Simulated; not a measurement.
# Y4Fe2, r2SCAN: a self-consistent calculation at fixed positions

Program: an electronic-structure code (development build), plane waves with its own PAW datasets. The cell is a known structure type with other elements put in, then strained and with its atoms displaced. It was generated, and needn't be a real material.

## Input

Lengths are in Å, energies in eV and positions fractional. Keys for the starting density, mixing and convergence are left out.

```yaml
crystal:
  lattice:
    - [-3.218626, 3.092534, 2.773491]
    - [3.179299, -3.149032, 2.792761]
    - [3.258903, 3.189309, -2.836896]
  atoms:
    - { symbol: "Y", position: [0.671047, 0.160922, 0.821339] }
    - { symbol: "Y", position: [0.163754, 0.335965, 0.492843] }
    - { symbol: "Y", position: [0.344888, 0.843697, 0.187447] }
    - { symbol: "Y", position: [0.830471, 0.667785, 0.493428] }
    - { symbol: Fe, position: [0.242193, 0.227436, 0.997215] }
    - { symbol: Fe, position: [0.742255, 0.761246, 0.00118] }
kpoints:
  mp_grid: { grid: [5, 4, 4], shift: [0.5, 0.5, 0.0] }
magnetization:
  spin_polarized: false
scf:
  occupations: { method: fermi_dirac, width: 0.0254 }
  lower_state_search: "off"
hamiltonian:
  pseudopotentials: { kind: paw }
  xc: r2scan
basis:
  ecutwfc: 500
```

## Result

- Free energy: -24406.5281 eV per cell, -4067.7547 eV per atom (its zero depends on the PAW datasets)
- Energy extrapolated to zero smearing: -24406.5211 eV per cell
- Valence electrons: 76
- k-points at the start of the run: 40
- Spin: not polarised

Electrons near each atom are the smooth valence density's integral over a sphere (radii in Å: Y 1.40, Fe 1.40). The spheres may overlap, only waves up to 11 Å⁻¹ are summed, and the values aren't ionic charges.

| Atom | Electrons |
|---|---|
| Y 1 | 9.24 |
| Y 2 | 9.23 |
| Y 3 | 9.24 |
| Y 4 | 9.23 |
| Fe 5 | 15.96 |
| Fe 6 | 15.96 |

Long-wave Fourier components of the smooth valence density, as its integral over the cell times exp(-iG·r), in electrons:

| h k l | d, Å | Re | Im |
|---|---|---|---|
| 0 0 1 | 4.524 | 18.5 | -0.71 |
| 1 -1 0 | 4.468 | 19.7 | 1.15 |
| 1 0 -1 | 4.239 | 0.67 | -0.02 |
| 0 1 -1 | 4.207 | 1.95 | -0.43 |
| 0 1 0 | 4.182 | 3.42 | 0.08 |
| 1 0 0 | 4.124 | -0.27 | 0.50 |
| 1 -1 -1 | 3.219 | 13.8 | 0.33 |
| 1 -1 1 | 3.140 | 13.3 | 0.34 |
| 1 1 -1 | 2.783 | -2.61 | -2.46 |
| 1 0 -2 | 2.580 | 12.4 | -0.26 |
| 0 1 -2 | 2.552 | -11.1 | 0.12 |
| 2 -1 -1 | 2.540 | -16.0 | 0.09 |
| 0 1 1 | 2.535 | 15.1 | -0.12 |
| 1 -2 0 | 2.534 | -8.94 | -0.33 |

This state isn't known to be the ground state.
